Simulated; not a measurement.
# Bi4O6, r2SCAN: a self-consistent calculation at fixed positions

Program: an electronic-structure code (development build), plane waves with its own PAW datasets. The cell is strained, with displaced atoms. It was generated, and needn't be a real material.

## Input

Lengths are in Å, energies in eV and positions fractional. Keys for the starting density, mixing and convergence are left out.

```yaml
crystal:
  lattice:
    - [5.545103, 0.044501, -0.020732]
    - [0.044501, 5.538798, -0.042697]
    - [-0.020732, -0.042697, 5.645131]
  atoms:
    - { symbol: Bi, position: [0.504271, 0.50316, 0.472107] }
    - { symbol: Bi, position: [0.478092, 0.029624, 0.013639] }
    - { symbol: Bi, position: [0.966655, 0.00134, 0.52739] }
    - { symbol: Bi, position: [0.983235, 0.495863, 0.958009] }
    - { symbol: O, position: [0.288556, 0.763552, 0.775072] }
    - { symbol: O, position: [0.257374, 0.769196, 0.238055] }
    - { symbol: O, position: [0.741389, 0.220296, 0.762058] }
    - { symbol: O, position: [0.267168, 0.275291, 0.73756] }
    - { symbol: O, position: [0.75251, 0.269839, 0.245388] }
    - { symbol: O, position: [0.776968, 0.73909, 0.24499] }
kpoints:
  mp_grid: { grid: [3, 3, 3], shift: [0.0, 0.0, 0.5] }
magnetization:
  spin_polarized: false
scf:
  occupations: { method: fermi_dirac }
  lower_state_search: "off"
hamiltonian:
  pseudopotentials: { kind: paw }
  xc: r2scan
basis:
  ecutwfc: 500
```

## Result

- Free energy: -53048.0072 eV per cell, -5304.8007 eV per atom (its zero depends on the PAW datasets)
- Energy extrapolated to zero smearing: -53047.9473 eV per cell
- Valence electrons: 96
- k-points at the start of the run: 14
- Spin: not polarised

Electrons near each atom are the smooth valence density's integral over a sphere (radii in Å: Bi 1.40, O 0.95). The spheres may overlap, only waves up to 11 Å⁻¹ are summed, and the values aren't ionic charges.

| Atom | Electrons |
|---|---|
| Bi 1 | 12.57 |
| Bi 2 | 12.62 |
| Bi 3 | 12.58 |
| Bi 4 | 12.55 |
| O 5 | 5.59 |
| O 6 | 5.57 |
| O 7 | 5.69 |
| O 8 | 5.62 |
| O 9 | 5.63 |
| O 10 | 5.59 |

Long-wave Fourier components of the smooth valence density, as the integral over the cell of the density times exp(-iG·r), in electrons:

| h k l | d, Å | Re | Im |
|---|---|---|---|
| 0 0 1 | 5.644 | 1.54 | 1.94 |
| 1 0 0 | 5.545 | -1.73 | 2.45 |
| 0 1 0 | 5.538 | 0.04 | -2.10 |
| 0 1 -1 | 3.983 | -10.0 | -1.89 |
| 1 0 -1 | 3.970 | -9.81 | -6.69 |
| 1 1 0 | 3.950 | 10.1 | 0.58 |
| 1 0 1 | 3.941 | 9.30 | 1.31 |
| 0 1 1 | 3.923 | 10.7 | -0.06 |
| 1 -1 0 | 3.887 | -10.1 | -2.33 |
| 1 1 -1 | 3.261 | -29.6 | -0.57 |
| 1 1 1 | 3.212 | -32.8 | -3.80 |
| 1 -1 1 | 3.210 | -38.0 | -6.23 |
| 1 -1 -1 | 3.193 | -30.0 | -3.66 |
| 0 0 2 | 2.822 | 1.65 | 2.59 |

This state isn't known to be the ground state.
